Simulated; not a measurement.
# Se8Sr3Ge2, a composed functional: a self-consistent calculation at fixed positions

Program: an electronic-structure code (development build), plane waves with its own PAW datasets. The cell is a crystal's, with a point defect. It was generated, and needn't be a real material.

## Input

Lengths are in Å, energies in eV and positions fractional. Keys for the starting density, mixing and convergence are left out.

```yaml
crystal:
  lattice:
    - [-10.117697, 0.138026, -0.033419]
    - [0.082793, -5.325036, 3.582041]
    - [-0.05871, 5.39261, 3.678172]
  atoms:
    - { symbol: Se, position: [0.420025, 0.169159, 0.604093] }
    - { symbol: Se, position: [0.5682, 0.560318, 0.123591] }
    - { symbol: Se, position: [0.056636, 0.163058, 0.557816] }
    - { symbol: Se, position: [0.931364, 0.572023, 0.123605] }
    - { symbol: Sr, position: [0.237507, 0.759115, 0.378736] }
    - { symbol: Se, position: [0.745862, 0.857749, 0.699894] }
    - { symbol: Se, position: [0.248525, 0.695938, 0.844785] }
    - { symbol: Ge, position: [0.762173, 0.766673, 0.316615] }
    - { symbol: Ge, position: [0.259864, 0.292784, 0.743371] }
    - { symbol: Se, position: [0.752252, 0.09243, 0.264987] }
    - { symbol: Se, position: [0.251326, 0.266791, 0.140843] }
    - { symbol: Sr, position: [0.004543, 0.000409, 0.014967] }
    - { symbol: Sr, position: [0.50075, 0.994768, 0.984882] }
kpoints:
  mp_grid: { grid: [2, 3, 3], shift: [0.5, 0.5, 0.0] }
magnetization:
  spin_polarized: false
scf:
  occupations: { method: fermi_dirac }
  lower_state_search: "off"
hamiltonian:
  pseudopotentials: { kind: paw }
  xc: { exchange: rpw86, correlation: lyp }
total_charge: 2
basis:
  ecutwfc: 420
```

## Result

- Free energy: -63437.7314 eV per cell, -4879.8255 eV per atom (its zero depends on the PAW datasets)
- Energy extrapolated to zero smearing: -63437.4955 eV per cell
- Valence electrons: 184
- k-points at the start of the run: 9
- Spin: not polarised

Electrons near each atom are the smooth valence density's integral over a sphere (radii in Å: Se 1.40, Sr 1.40, Ge 1.40). The spheres may overlap, only waves up to 11 Å⁻¹ are summed, and the values aren't ionic charges.

| Atom | Electrons |
|---|---|
| Se 1 | 15.54 |
| Se 2 | 14.78 |
| Se 3 | 14.88 |
| Se 4 | 14.94 |
| Sr 5 | 7.98 |
| Se 6 | 14.83 |
| Se 7 | 15.00 |
| Ge 8 | 13.32 |
| Ge 9 | 13.75 |
| Se 10 | 14.97 |
| Se 11 | 14.94 |
| Sr 12 | 8.01 |
| Sr 13 | 7.99 |

Long-wave Fourier components of the smooth valence density, as its integral over the cell times exp(-iG·r), in electrons:

| h k l | d, Å | Re | Im |
|---|---|---|---|
| 1 0 0 | 10.115 | 1.66 | -9.16 |
| 0 0 1 | 6.062 | 11.3 | -10.3 |
| 0 1 0 | 5.959 | 16.6 | -2.38 |
| 0 1 -1 | 5.357 | -31.3 | 1.54 |
| 1 0 1 | 5.221 | 29.9 | -9.95 |
| 1 -1 0 | 5.181 | 36.1 | 11.6 |
| 1 0 -1 | 5.178 | -36.1 | 2.99 |
| 1 1 0 | 5.088 | -33.1 | 15.8 |
| 2 0 0 | 5.057 | -35.6 | 4.03 |
| 1 -1 1 | 4.787 | -12.6 | -4.62 |
| 1 1 -1 | 4.682 | 12.4 | 4.88 |
| 2 0 1 | 3.901 | 5.65 | -2.03 |
| 2 -1 0 | 3.896 | -9.58 | 15.9 |
| 2 0 -1 | 3.865 | 11.0 | 0.07 |

This state isn't known to be the ground state.
